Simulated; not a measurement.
# GeZn2Na4, r2SCAN: a self-consistent calculation at fixed positions

Program: an electronic-structure code (development build), plane waves with its own PAW datasets. The cell is a crystal's, with a point defect. It was generated, and needn't be a real material.

## Input

Lengths are in Å, energies in eV and positions fractional. Keys for the starting density, mixing and convergence are left out.

```yaml
crystal:
  lattice:
    - [4.579537, 3.665304, -0.0694]
    - [4.538409, -3.614352, 0.033701]
    - [0.021361, 0.076428, -5.494349]
  atoms:
    - { symbol: Ge, position: [0.25293, 0.741562, 0.286452] }
    - { symbol: Zn, position: [0.525271, 0.542077, 0.039952] }
    - { symbol: Zn, position: [0.532821, 0.457127, 0.535088] }
    - { symbol: Na, position: [0.334969, 0.022355, 0.734206] }
    - { symbol: Na, position: [0.709574, 0.993819, 0.28351] }
    - { symbol: Na, position: [0.050011, 0.270209, 0.240875] }
    - { symbol: Na, position: [0.924791, 0.647916, 0.804417] }
kpoints:
  mp_grid: { grid: [3, 3, 4], shift: [0.0, 0.0, 0.0] }
magnetization:
  spin_polarized: false
scf:
  occupations: { method: tetrahedron }
  lower_state_search: "off"
hamiltonian:
  pseudopotentials: { kind: paw }
  xc: r2scan
basis:
  ecutwfc: 500
```

## Result

- Free energy: -16908.0868 eV per cell, -2415.4410 eV per atom (its zero depends on the PAW datasets)
- Valence electrons: 74
- k-points at the start of the run: 19
- Spin: not polarised

Electrons near each atom are the smooth valence density's integral over a sphere (radii in Å: Ge 1.40, Zn 1.40, Na 1.40). The spheres may overlap, only waves up to 11 Å⁻¹ are summed, and the values aren't ionic charges.

| Atom | Electrons |
|---|---|
| Ge 1 | 13.02 |
| Zn 2 | 11.31 |
| Zn 3 | 11.10 |
| Na 4 | 8.23 |
| Na 5 | 8.26 |
| Na 6 | 8.28 |
| Na 7 | 8.25 |

Long-wave Fourier components of the smooth valence density, as its integral over the cell times exp(-iG·r), in electrons:

| h k l | d, Å | Re | Im |
|---|---|---|---|
| 1 0 0 | 5.719 | -12.7 | -6.54 |
| 0 1 0 | 5.657 | -11.3 | 10.1 |
| 0 0 1 | 5.493 | -2.25 | -12.8 |
| 1 1 0 | 4.559 | 14.2 | -5.32 |
| 1 0 1 | 4.015 | 0.19 | -0.07 |
| 0 1 -1 | 3.975 | -4.24 | 6.41 |
| 1 0 -1 | 3.909 | 6.48 | 4.51 |
| 0 1 1 | 3.908 | -3.09 | 1.70 |
| 1 -1 0 | 3.639 | 2.48 | -2.30 |
| 1 1 1 | 3.521 | -2.58 | -20.1 |
| 1 1 -1 | 3.495 | -6.73 | 11.0 |
| 1 -1 1 | 3.073 | 30.4 | 7.49 |
| 1 -1 -1 | 2.995 | -23.6 | -3.53 |
| 2 0 0 | 2.859 | 6.09 | -1.48 |

This state isn't known to be the ground state.
